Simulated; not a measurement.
# Se8Sn2Cd2Cu4, PBE: a self-consistent calculation at fixed positions

Program: an electronic-structure code (development build), plane waves with its own PAW datasets. The cell is a slab in vacuum. It was generated, and needn't be a real material.

## Input

Lengths are in Å, energies in eV and positions fractional. Keys for the starting density, mixing and convergence are left out.

```yaml
crystal:
  lattice:
    - [6.942273, 0.0, 0.0]
    - [2.387216, 5.306342, 0.0]
    - [0.0, 0.0, 23.062945]
  atoms:
    - { symbol: Se, position: [0.785731, 0.369121, 0.044947] }
    - { symbol: Se, position: [0.198613, 0.169406, 0.272891] }
    - { symbol: Se, position: [0.68882, 0.363924, 0.208205] }
    - { symbol: Se, position: [0.061057, 0.248132, 0.443927] }
    - { symbol: Se, position: [0.005183, 0.718536, 0.162201] }
    - { symbol: Se, position: [0.410828, 0.53165, 0.385701] }
    - { symbol: Se, position: [0.422073, 0.054548, 0.089197] }
    - { symbol: Se, position: [0.818199, 0.859878, 0.310823] }
    - { symbol: Sn, position: [0.156046, 0.428585, 0.075485] }
    - { symbol: Sn, position: [0.500594, 0.26666, 0.297531] }
    - { symbol: Cd, position: [0.33957, 0.824654, 0.189136] }
    - { symbol: Cd, position: [0.736429, 0.660445, 0.39731] }
    - { symbol: Cu, position: [0.535493, 0.718556, 0.02122] }
    - { symbol: Cu, position: [0.953488, 0.544869, 0.236186] }
    - { symbol: Cu, position: [0.730202, 0.118909, 0.12805] }
    - { symbol: Cu, position: [0.14711, 0.93218, 0.363415] }
kpoints:
  mp_grid: { grid: [3, 4, 1], shift: [0.5, 0.5, 0.0] }
magnetization:
  spin_polarized: false
scf:
  occupations: { method: fermi_dirac }
  lower_state_search: "off"
hamiltonian:
  pseudopotentials: { kind: paw }
  xc: pbe
basis:
  ecutwfc: 420
```

## Result

- Free energy: -98810.5854 eV per cell, -6175.6616 eV per atom (its zero depends on the PAW datasets)
- Energy extrapolated to zero smearing: -98810.4395 eV per cell
- Valence electrons: 272
- k-points at the start of the run: 6
- Spin: not polarised

Electrons near each atom are the smooth valence density's integral over a sphere (radii in Å: Se 1.40, Sn 1.40, Cd 1.40, Cu 1.40). The spheres may overlap, only waves up to 11 Å⁻¹ are summed, and the values aren't ionic charges.

| Atom | Electrons |
|---|---|
| Se 1 | 15.12 |
| Se 2 | 15.17 |
| Se 3 | 15.11 |
| Se 4 | 14.78 |
| Se 5 | 15.36 |
| Se 6 | 15.04 |
| Se 7 | 15.31 |
| Se 8 | 15.14 |
| Sn 9 | 12.40 |
| Sn 10 | 12.40 |
| Cd 11 | 18.64 |
| Cd 12 | 18.68 |
| Cu 13 | 18.50 |
| Cu 14 | 18.99 |
| Cu 15 | 18.57 |
| Cu 16 | 18.37 |

Long-wave Fourier components of the smooth valence density, as its integral over the cell times exp(-iG·r), in electrons:

| h k l | d, Å | Re | Im |
|---|---|---|---|
| 0 0 1 | 23.063 | 26.9 | -187 |
| 0 0 2 | 11.531 | -28.3 | -9.82 |
| 0 0 3 | 7.688 | 18.6 | -48.2 |
| 1 0 0 | 6.331 | 3.29 | 11.9 |
| 1 0 1 | 6.105 | -20.5 | 5.31 |
| 1 0 -1 | 6.105 | -29.1 | 26.9 |
| 0 0 4 | 5.766 | -19.4 | -5.95 |
| 1 0 2 | 5.550 | -7.60 | 15.3 |
| 1 0 -2 | 5.550 | -30.5 | -2.97 |
| 0 1 0 | 5.306 | -10.6 | 6.30 |
| 1 1 0 | 5.268 | -8.33 | -30.0 |
| 0 1 1 | 5.171 | 4.38 | -2.17 |
| 0 1 -1 | 5.171 | -5.85 | -3.98 |
| 1 1 1 | 5.135 | -4.94 | 5.46 |

This state isn't known to be the ground state.
